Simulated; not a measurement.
# Sb4V2O10, a composed functional: a self-consistent calculation at fixed positions

Program: an electronic-structure code (development build), plane waves with its own PAW datasets. The cell is strained, with displaced atoms. It was generated, and needn't be a real material.

## Input

Lengths are in Å, energies in eV and positions fractional. Keys for the starting density, mixing and convergence are left out.

```yaml
crystal:
  lattice:
    - [8.79314393, 2.39846331, -0.09132194]
    - [8.84358695, -2.58780881, -0.01958683]
    - [0.51780477, 0.07679803, -5.36677033]
  atoms:
    - { symbol: Sb, position: [0.87561596, 0.44532643, 0.8482553] }
    - { symbol: Sb, position: [0.56386739, 0.11413798, 0.65273037] }
    - { symbol: Sb, position: [0.11744382, 0.55827099, 0.14963904] }
    - { symbol: Sb, position: [0.44026494, 0.88169339, 0.34862367] }
    - { symbol: V, position: [0.37149375, 0.62749676, 0.75288504] }
    - { symbol: V, position: [0.6235511, 0.37686134, 0.25290964] }
    - { symbol: O, position: [0.04043083, 0.95815663, 0.750039] }
    - { symbol: O, position: [0.96089688, 0.03936579, 0.24799425] }
    - { symbol: O, position: [0.56973223, 0.57595659, 0.97348482] }
    - { symbol: O, position: [0.42502155, 0.43278769, 0.52124935] }
    - { symbol: O, position: [0.42974377, 0.42595896, 0.01549087] }
    - { symbol: O, position: [0.57445497, 0.56908301, 0.48050966] }
    - { symbol: O, position: [0.62378638, 0.78970685, 0.65038338] }
    - { symbol: O, position: [0.21183946, 0.37579574, 0.85020898] }
    - { symbol: O, position: [0.37821024, 0.20714094, 0.35467094] }
    - { symbol: O, position: [0.79158508, 0.61949869, 0.14716828] }
kpoints:
  mp_grid: { grid: [4, 4, 4], shift: [0.5, 0.0, 0.5] }
magnetization:
  spin_polarized: false
scf:
  occupations: { method: gaussian, width: 0.173 }
  lower_state_search: "off"
hamiltonian:
  pseudopotentials: { kind: paw }
  xc:
    exchange: { pbe: { weight: 1.0, kappa: 0.698, mu: 0.1823 } }
    correlation: pbe
basis:
  ecutwfc: 420
```

## Result

- Free energy: -37242.3948 eV per cell, -2327.6497 eV per atom (its zero depends on the PAW datasets)
- Energy extrapolated to zero smearing: -37242.3599 eV per cell
- Valence electrons: 146
- k-points at the start of the run: 32
- Spin: not polarised

Electrons near each atom are the smooth valence density's integral over a sphere (radii in Å: Sb 1.40, V 1.40, O 0.95). The spheres may overlap, only waves up to 11 Å⁻¹ are summed, and the values aren't ionic charges.

| Atom | Electrons |
|---|---|
| Sb 1 | 13.49 |
| Sb 2 | 13.33 |
| Sb 3 | 13.35 |
| Sb 4 | 13.33 |
| V 5 | 13.81 |
| V 6 | 13.60 |
| O 7 | 5.63 |
| O 8 | 5.60 |
| O 9 | 5.81 |
| O 10 | 5.77 |
| O 11 | 5.78 |
| O 12 | 5.78 |
| O 13 | 5.73 |
| O 14 | 5.77 |
| O 15 | 5.71 |
| O 16 | 5.78 |

Long-wave Fourier components of the smooth valence density, as its integral over the cell times exp(-iG·r), in electrons:

| h k l | d, Å | Re | Im |
|---|---|---|---|
| 1 1 0 | 8.771 | 6.25 | -0.18 |
| 0 0 1 | 5.362 | 0.15 | 0.76 |
| 0 1 0 | 4.824 | -33.1 | 0.76 |
| 1 1 1 | 4.799 | -0.42 | 0.28 |
| 1 0 0 | 4.764 | -33.0 | 0.35 |
| 2 2 0 | 4.385 | 8.03 | -0.01 |
| 1 1 -1 | 4.379 | 0.25 | -0.17 |
| 1 2 0 | 3.838 | 12.2 | 0.62 |
| 2 1 0 | 3.749 | 12.2 | -0.09 |
| 1 0 1 | 3.666 | 25.3 | -0.55 |
| 0 1 -1 | 3.587 | -23.5 | 0.45 |
| 0 1 1 | 3.585 | -26.1 | 0.11 |
| 2 2 1 | 3.579 | -0.52 | -0.43 |
| 1 0 -1 | 3.466 | 23.5 | 0.26 |

This state isn't known to be the ground state.
